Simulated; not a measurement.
# Tl3Y, HSE06 with spin-orbit coupling: a self-consistent calculation at fixed positions

Program: an electronic-structure code (development build), plane waves with its own PAW datasets. The cell is strained, with displaced atoms. It was generated, and needn't be a real material.

## Input

Lengths are in Å, energies in eV and positions fractional. Keys for the starting density, mixing and convergence are left out.

```yaml
crystal:
  lattice:
    - [4.601331, 0.035477, 0.037833]
    - [0.035477, 4.702889, -0.006616]
    - [0.037833, -0.006616, 4.625174]
  atoms:
    - { symbol: Tl, position: [0.025144, 0.512379, 0.541893] }
    - { symbol: Tl, position: [0.498376, 0.009355, 0.521474] }
    - { symbol: Tl, position: [0.519967, 0.498821, 0.007061] }
    - { symbol: "Y", position: [0.00756, 0.002153, 0.000555] }
kpoints:
  mp_grid: { grid: [2, 2, 2], shift: [0, 0, 0] }
magnetization:
  noncollinear: true
  spin_orbit: true
scf:
  occupations: { method: fermi_dirac }
hamiltonian:
  pseudopotentials: { kind: paw_fr }
  xc: hse06
basis:
  ecutwfc: 420
```

## Result

The hybrid ran on the mesh above. Its free energy and density were then corrected to a 4×4×4 mesh, by adding the change that a PBE run showed between the two meshes.

- Free energy: -38222.0024 eV per cell, -9555.5006 eV per atom (its zero depends on the PAW datasets)
- Valence electrons: 50
- k-points at the start of the run: 8
- Spin: spinor wavefunctions, with every site's spin moment under 0.01 μB

Electrons near each atom are the smooth valence density's integral over a sphere (radii in Å: Tl 1.40, Y 1.40). The spheres may overlap, only waves up to 11 Å⁻¹ are summed, and the values aren't ionic charges.

| Atom | Electrons |
|---|---|
| Tl 1 | 11.40 |
| Tl 2 | 11.40 |
| Tl 3 | 11.40 |
| Y 4 | 8.82 |

Long-wave Fourier components of the smooth valence density, as its integral over the cell times exp(-iG·r), in electrons:

| h k l | d, Å | Re | Im |
|---|---|---|---|
| 0 1 0 | 4.702 | -2.08 | 0.01 |
| 0 0 1 | 4.625 | -1.69 | 3.39 |
| 1 0 0 | 4.601 | -2.17 | -0.77 |
| 1 1 0 | 3.314 | -1.79 | 0.91 |
| 0 1 -1 | 3.302 | -2.05 | 0.35 |
| 0 1 1 | 3.292 | -2.24 | -0.87 |
| 1 0 1 | 3.289 | -1.23 | 3.18 |
| 1 -1 0 | 3.264 | -1.96 | -1.11 |
| 1 0 -1 | 3.235 | -1.96 | 0.63 |
| 1 1 1 | 2.706 | 22.0 | -5.32 |
| 1 -1 1 | 2.684 | 22.2 | -3.67 |
| 1 1 -1 | 2.681 | 22.5 | -0.02 |
| 1 -1 -1 | 2.649 | 22.0 | 1.63 |
| 0 2 0 | 2.351 | 18.7 | -1.40 |

This state isn't known to be the ground state.
